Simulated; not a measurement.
# MnV2O5, r2SCAN +U: a self-consistent calculation at fixed positions

Program: an electronic-structure code (development build), plane waves with its own PAW datasets. The cell is a crystal's, with a point defect. It was generated, and needn't be a real material.

## Input

Lengths are in Å, energies in eV and positions fractional. Keys for the starting density, mixing and convergence are left out.

```yaml
crystal:
  lattice:
    - [-0.065915, 3.621845, 0.025459]
    - [4.614719, -1.897525, -0.006902]
    - [2.560352, -0.093496, -6.218148]
  atoms:
    - { symbol: Mn, position: [0.005476, 0.997637, 0.999237] }
    - { symbol: V, position: [0.817961, 0.620847, 0.636898] }
    - { symbol: V, position: [0.185042, 0.372186, 0.35549] }
    - { symbol: O, position: [0.640331, 0.315113, 0.875793] }
    - { symbol: O, position: [0.329897, 0.683689, 0.108114] }
    - { symbol: O, position: [0.960667, 0.943858, 0.694541] }
    - { symbol: O, position: [0.693607, 0.394513, 0.456843] }
    - { symbol: O, position: [0.307397, 0.603109, 0.573104] }
kpoints:
  mp_grid: { grid: [6, 4, 3], shift: [0.0, 0.0, 0.0] }
magnetization:
  spin_polarized: true
scf:
  occupations: { method: tetrahedron }
hamiltonian:
  pseudopotentials: { kind: paw }
  xc: r2scan
  hubbard:
    projectors: all-electron-ortho-atomic
    sites:
      - { species: Mn, l: d, u_eff: 2.48 }
      - { species: V, l: d, u_eff: 6.14 }
basis:
  ecutwfc: 500
```

## Result

- Free energy: -12574.2661 eV per cell, -1571.7833 eV per atom (its zero depends on the PAW datasets)
- Valence electrons: 71
- k-points at the start of the run: 38
- Spin: collinear
- Total spin moment of the cell: about -7.0 μB

Electrons near each atom are the smooth valence density's integral over a sphere (radii in Å: Mn 1.40, V 1.40, O 0.95). The spheres may overlap, only waves up to 11 Å⁻¹ are summed, and the values aren't ionic charges. The spin moments are the program's own, from other spheres that don't overlap.

| Atom | Electrons | Spin moment, μB |
|---|---|---|
| Mn 1 | 13.76 | -4.24 |
| V 2 | 14.48 | -0.17 |
| V 3 | 12.89 | -1.37 |
| O 4 | 5.76 | 0.04 |
| O 5 | 5.76 | 0.07 |
| O 6 | 5.79 | 0.04 |
| O 7 | 5.86 | 0.05 |
| O 8 | 5.83 | 0.03 |

Long-wave Fourier components of the smooth valence density, as its integral over the cell times exp(-iG·r), in electrons:

| h k l | d, Å | Re | Im |
|---|---|---|---|
| 0 0 1 | 6.221 | -4.97 | 6.55 |
| 0 1 1 | 4.353 | 15.7 | 4.23 |
| 0 1 0 | 4.238 | -9.78 | 1.68 |
| 1 -1 0 | 3.364 | 13.7 | -1.53 |
| 1 0 0 | 3.295 | 13.5 | 0.09 |
| 1 -1 -1 | 3.186 | -10.7 | -3.85 |
| 0 1 2 | 3.139 | 28.4 | -1.90 |
| 0 0 2 | 3.111 | 11.5 | -4.08 |
| 1 0 1 | 3.088 | -10.9 | 1.45 |
| 0 1 -1 | 3.011 | 26.8 | -3.25 |
| 1 -1 1 | 2.775 | 17.3 | 3.88 |
| 1 0 -1 | 2.762 | 17.4 | -4.74 |
| 1 -1 -2 | 2.497 | 4.68 | 0.15 |
| 1 0 2 | 2.431 | 4.74 | -2.83 |

This state isn't known to be the ground state.
